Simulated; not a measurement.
# Zn2P2Ca, PBE: a self-consistent calculation at fixed positions

Program: an electronic-structure code (development build), plane waves with its own PAW datasets. The cell is strained, with displaced atoms. It was generated, and needn't be a real material.

## Input

Lengths are in Å, energies in eV and positions fractional. Keys for the starting density, mixing and convergence are left out.

```yaml
crystal:
  lattice:
    - [2.012283, 3.505167, -0.007575]
    - [-2.011016, 3.504436, -0.059676]
    - [0.088204, -0.065731, 6.900976]
  atoms:
    - { symbol: Zn, position: [0.344478, 0.320894, 0.617549] }
    - { symbol: Zn, position: [0.676514, 0.662557, 0.372062] }
    - { symbol: P, position: [0.348119, 0.350492, 0.26331] }
    - { symbol: P, position: [0.646572, 0.674248, 0.752781] }
    - { symbol: Ca, position: [0.013754, 0.00475, 0.012796] }
kpoints:
  mp_grid: { grid: [5, 5, 3], shift: [0.5, 0.5, 0.5] }
magnetization:
  spin_polarized: false
scf:
  occupations: { method: fermi_dirac }
  lower_state_search: "off"
hamiltonian:
  pseudopotentials: { kind: paw }
  xc: pbe
basis:
  ecutwfc: 420
```

## Result

- Free energy: -9969.7207 eV per cell, -1993.9441 eV per atom (its zero depends on the PAW datasets)
- Energy extrapolated to zero smearing: -9969.7206 eV per cell
- Valence electrons: 44
- k-points at the start of the run: 38
- Spin: not polarised

Electrons near each atom are the smooth valence density's integral over a sphere (radii in Å: Zn 1.40, P 1.39, Ca 1.40). The spheres may overlap, only waves up to 11 Å⁻¹ are summed, and the values aren't ionic charges.

| Atom | Electrons |
|---|---|
| Zn 1 | 11.29 |
| Zn 2 | 11.32 |
| P 3 | 4.68 |
| P 4 | 4.58 |
| Ca 5 | 8.48 |

Long-wave Fourier components of the smooth valence density, as its integral over the cell times exp(-iG·r), in electrons:

| h k l | d, Å | Re | Im |
|---|---|---|---|
| 0 0 1 | 6.898 | -7.47 | -1.15 |
| 1 1 0 | 3.504 | -5.00 | -0.48 |
| 1 0 0 | 3.490 | -5.73 | -0.01 |
| 0 1 0 | 3.487 | -4.89 | -0.43 |
| 0 0 2 | 3.449 | 1.90 | -0.50 |
| 0 1 -1 | 3.153 | 4.67 | 0.11 |
| 1 1 -1 | 3.149 | 18.8 | -0.96 |
| 1 0 1 | 3.130 | 19.1 | -1.40 |
| 1 1 1 | 3.100 | 5.45 | -1.60 |
| 1 0 -1 | 3.098 | 4.81 | 0.58 |
| 0 1 1 | 3.073 | 18.7 | 1.17 |
| 0 1 -2 | 2.492 | 18.7 | 0.49 |
| 1 1 -2 | 2.482 | -7.41 | 1.28 |
| 1 0 2 | 2.469 | -7.26 | -1.25 |

This state isn't known to be the ground state.
